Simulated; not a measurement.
# KLaTl2, a composed functional: a self-consistent calculation at fixed positions

Program: an electronic-structure code (development build), plane waves with its own PAW datasets. The cell is a known structure type with other elements put in, then strained and with its atoms displaced. It was generated, and needn't be a real material.

## Input

Lengths are in Å, energies in eV and positions fractional. Keys for the starting density, mixing and convergence are left out.

```yaml
crystal:
  lattice:
    - [4.460274, -0.017463, 0.007272]
    - [-2.24526, 3.698092, 0.044722]
    - [-2.222086, 1.339041, 7.717059]
  atoms:
    - { symbol: K, position: [0.996989, 0.986103, 0.002344] }
    - { symbol: La, position: [0.512866, 0.51421, 0.496433] }
    - { symbol: Tl, position: [0.242901, 0.779149, 0.706022] }
    - { symbol: Tl, position: [0.776058, 0.235943, 0.302298] }
kpoints:
  mp_grid: { grid: [5, 5, 3], shift: [0.5, 0.0, 0.5] }
magnetization:
  spin_polarized: false
scf:
  occupations: { method: fermi_dirac }
  lower_state_search: "off"
hamiltonian:
  pseudopotentials: { kind: paw }
  xc: { exchange: r2scan, correlation: pbesol }
basis:
  ecutwfc: 500
```

## Result

- Free energy: -30765.4355 eV per cell, -7691.3589 eV per atom (its zero depends on the PAW datasets)
- Energy extrapolated to zero smearing: -30765.3739 eV per cell
- Valence electrons: 46
- k-points at the start of the run: 38
- Spin: not polarised

Electrons near each atom are the smooth valence density's integral over a sphere (radii in Å: K 1.40, La 1.40, Tl 1.40). The spheres may overlap, only waves up to 11 Å⁻¹ are summed, and the values aren't ionic charges.

| Atom | Electrons |
|---|---|
| K 1 | 7.88 |
| La 2 | 8.43 |
| Tl 3 | 11.45 |
| Tl 4 | 11.49 |

Long-wave Fourier components of the smooth valence density, as its integral over the cell times exp(-iG·r), in electrons:

| h k l | d, Å | Re | Im |
|---|---|---|---|
| 0 0 1 | 7.703 | -8.21 | -0.14 |
| 0 0 2 | 3.851 | -2.55 | 0.83 |
| 1 -1 -1 | 3.785 | 1.55 | -0.23 |
| 1 0 0 | 3.763 | 2.28 | 0.46 |
| 0 1 0 | 3.627 | 2.92 | 0.86 |
| 1 -1 0 | 3.624 | -4.97 | -0.17 |
| 1 0 -1 | 3.595 | -5.09 | 0.19 |
| 0 1 1 | 3.541 | -5.11 | 1.24 |
| 1 -1 -2 | 3.208 | 23.5 | 0.19 |
| 1 0 1 | 3.201 | 23.1 | -1.39 |
| 0 1 -1 | 3.072 | 22.0 | -0.19 |
| 1 -1 1 | 2.934 | 8.07 | -0.80 |
| 0 1 2 | 2.920 | 7.14 | -0.16 |
| 1 0 -2 | 2.913 | 7.58 | 0.66 |

This state isn't known to be the ground state.
